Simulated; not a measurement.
# Y4Ge4Sn4, a composed functional: a self-consistent calculation at fixed positions

Program: an electronic-structure code (development build), plane waves with its own PAW datasets. The cell is disordered. It was generated, and needn't be a real material.

## Input

Lengths are in Å, energies in eV and positions fractional. Keys for the starting density, mixing and convergence are left out.

```yaml
crystal:
  lattice:
    - [7.62771, 0.274337, -1.139668]
    - [-0.102503, 7.807246, -0.072564]
    - [-1.16492, 0.634241, 5.527812]
  atoms:
    - { symbol: "Y", position: [0.113372, 0.647912, 0.239727] }
    - { symbol: "Y", position: [0.798996, 0.042374, 0.126029] }
    - { symbol: "Y", position: [0.523813, 0.261027, 0.530553] }
    - { symbol: "Y", position: [0.569462, 0.738878, 0.375524] }
    - { symbol: Ge, position: [0.318808, 0.899273, 0.62422] }
    - { symbol: Ge, position: [0.978816, 0.78308, 0.631655] }
    - { symbol: Ge, position: [0.123881, 0.265294, 0.176823] }
    - { symbol: Ge, position: [0.024568, 0.08589, 0.782062] }
    - { symbol: Sn, position: [0.333224, 0.57648, 0.874386] }
    - { symbol: Sn, position: [0.869274, 0.472023, 0.774347] }
    - { symbol: Sn, position: [0.378898, 0.169418, 0.975538] }
    - { symbol: Sn, position: [0.779454, 0.426646, 0.250054] }
kpoints:
  mp_grid: { grid: [3, 3, 4], shift: [0.0, 0.5, 0.0] }
magnetization:
  spin_polarized: false
scf:
  occupations: { method: fermi_dirac }
  lower_state_search: "off"
hamiltonian:
  pseudopotentials: { kind: paw }
  xc: { exchange: pbe, correlation: pbe }
basis:
  ecutwfc: 420
```

## Result

- Free energy: -56672.9195 eV per cell, -4722.7433 eV per atom (its zero depends on the PAW datasets)
- Energy extrapolated to zero smearing: -56672.7651 eV per cell
- Valence electrons: 156
- k-points at the start of the run: 19
- Spin: not polarised

Electrons near each atom are the smooth valence density's integral over a sphere (radii in Å: Y 1.40, Ge 1.40, Sn 1.40). The spheres may overlap, only waves up to 11 Å⁻¹ are summed, and the values aren't ionic charges.

| Atom | Electrons |
|---|---|
| Y 1 | 8.88 |
| Y 2 | 8.84 |
| Y 3 | 8.85 |
| Y 4 | 8.84 |
| Ge 5 | 12.75 |
| Ge 6 | 12.96 |
| Ge 7 | 12.91 |
| Ge 8 | 12.85 |
| Sn 9 | 12.22 |
| Sn 10 | 12.37 |
| Sn 11 | 12.35 |
| Sn 12 | 12.35 |

Long-wave Fourier components of the smooth valence density, as its integral over the cell times exp(-iG·r), in electrons:

| h k l | d, Å | Re | Im |
|---|---|---|---|
| 0 1 0 | 7.749 | -3.64 | -7.22 |
| 1 0 0 | 7.237 | 17.1 | -11.0 |
| 1 1 0 | 5.467 | 2.96 | -10.9 |
| 0 0 1 | 5.303 | 4.40 | 9.84 |
| 1 0 -1 | 5.228 | -8.28 | -14.6 |
| 1 -1 0 | 5.127 | -4.62 | -13.5 |
| 0 1 1 | 4.645 | -15.7 | -12.1 |
| 1 -1 -1 | 4.488 | -7.99 | 17.5 |
| 1 1 -1 | 4.195 | -5.23 | -9.96 |
| 0 1 -1 | 4.149 | 7.08 | -35.0 |
| 0 2 0 | 3.874 | -6.12 | -7.85 |
| 1 0 1 | 3.708 | 16.3 | -2.76 |
| 2 0 -1 | 3.632 | 18.8 | -7.59 |
| 2 0 0 | 3.618 | 5.77 | 18.1 |

This state isn't known to be the ground state.
